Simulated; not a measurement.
# Ce4Co2Si6, a composed functional +U: a self-consistent calculation at fixed positions

Program: an electronic-structure code (development build), plane waves with its own PAW datasets. The cell is strained, with displaced atoms. It was generated, and needn't be a real material.

## Input

Lengths are in Å, energies in eV and positions fractional. Keys for the starting density, mixing and convergence are left out.

```yaml
crystal:
  lattice:
    - [8.008271, -0.00661, 0.10607]
    - [-4.00986, 6.867161, -0.045432]
    - [0.054933, 0.004546, 4.070166]
  atoms:
    - { symbol: Ce, position: [0.991034, 0.994878, 0.990196] }
    - { symbol: Ce, position: [0.498369, 0.986416, 0.996008] }
    - { symbol: Ce, position: [0.491733, 0.497614, 0.002048] }
    - { symbol: Ce, position: [0.995696, 0.494908, 0.01676] }
    - { symbol: Co, position: [0.325851, 0.663247, 0.523701] }
    - { symbol: Co, position: [0.669561, 0.342111, 0.50708] }
    - { symbol: Si, position: [0.167589, 0.334196, 0.482528] }
    - { symbol: Si, position: [0.826554, 0.186886, 0.546959] }
    - { symbol: Si, position: [0.663298, 0.837258, 0.499927] }
    - { symbol: Si, position: [0.835438, 0.663879, 0.526765] }
    - { symbol: Si, position: [0.172101, 0.841186, 0.532757] }
    - { symbol: Si, position: [0.348396, 0.179755, 0.496424] }
kpoints:
  mp_grid: { grid: [3, 3, 5], shift: [0.0, 0.0, 0.0] }
magnetization:
  spin_polarized: false
scf:
  occupations: { method: fermi_dirac }
hamiltonian:
  pseudopotentials: { kind: paw }
  xc: { exchange: r2scan, correlation: pbesol }
  hubbard:
    projectors: all-electron-ortho-atomic
    sites: [{ species: Ce, l: f, u_eff: 6.74 }]
basis:
  ecutwfc: 500
```

## Result

- Free energy: -40518.1590 eV per cell, -3376.5133 eV per atom (its zero depends on the PAW datasets)
- Energy extrapolated to zero smearing: -40517.9297 eV per cell
- Valence electrons: 106
- k-points at the start of the run: 23
- Spin: not polarised

Electrons near each atom are the smooth valence density's integral over a sphere (radii in Å: Ce 1.40, Co 1.39, Si 1.40). The spheres may overlap, only waves up to 11 Å⁻¹ are summed, and the values aren't ionic charges.

| Atom | Electrons |
|---|---|
| Ce 1 | 9.32 |
| Ce 2 | 9.29 |
| Ce 3 | 9.28 |
| Ce 4 | 9.28 |
| Co 5 | 17.04 |
| Co 6 | 17.20 |
| Si 7 | 3.78 |
| Si 8 | 3.84 |
| Si 9 | 3.70 |
| Si 10 | 3.79 |
| Si 11 | 3.76 |
| Si 12 | 3.79 |

Eigenvalues of the Hubbard occupation matrices (for one spin):

- Ce 1 4f: 0.00 0.01 0.01 0.01 0.01 0.01 0.31
- Ce 2 4f: 0.01 0.01 0.01 0.01 0.01 0.02 0.26
- Ce 3 4f: 0.01 0.01 0.01 0.01 0.02 0.02 0.26
- Ce 4 4f: 0.01 0.01 0.01 0.02 0.02 0.02 0.24

Long-wave Fourier components of the smooth valence density, as its integral over the cell times exp(-iG·r), in electrons:

| h k l | d, Å | Re | Im |
|---|---|---|---|
| 1 -1 0 | 6.921 | -13.3 | 0.56 |
| 1 0 0 | 6.911 | -12.4 | 0.11 |
| 0 1 0 | 6.864 | -14.4 | 0.53 |
| 0 0 1 | 4.069 | -13.6 | 3.70 |
| 2 -1 0 | 4.003 | 24.7 | 0.24 |
| 1 -2 0 | 3.976 | 24.8 | 1.64 |
| 1 1 0 | 3.970 | 24.6 | 0.00 |
| 1 0 1 | 3.544 | 12.2 | -0.91 |
| 1 -1 1 | 3.542 | 11.3 | 0.49 |
| 0 1 1 | 3.504 | 11.6 | 0.56 |
| 0 1 -1 | 3.497 | 14.7 | 0.37 |
| 1 -1 -1 | 3.474 | 13.1 | 2.57 |
| 1 0 -1 | 3.470 | 10.8 | 1.27 |
| 2 -2 0 | 3.461 | 3.72 | -1.30 |

This state isn't known to be the ground state.
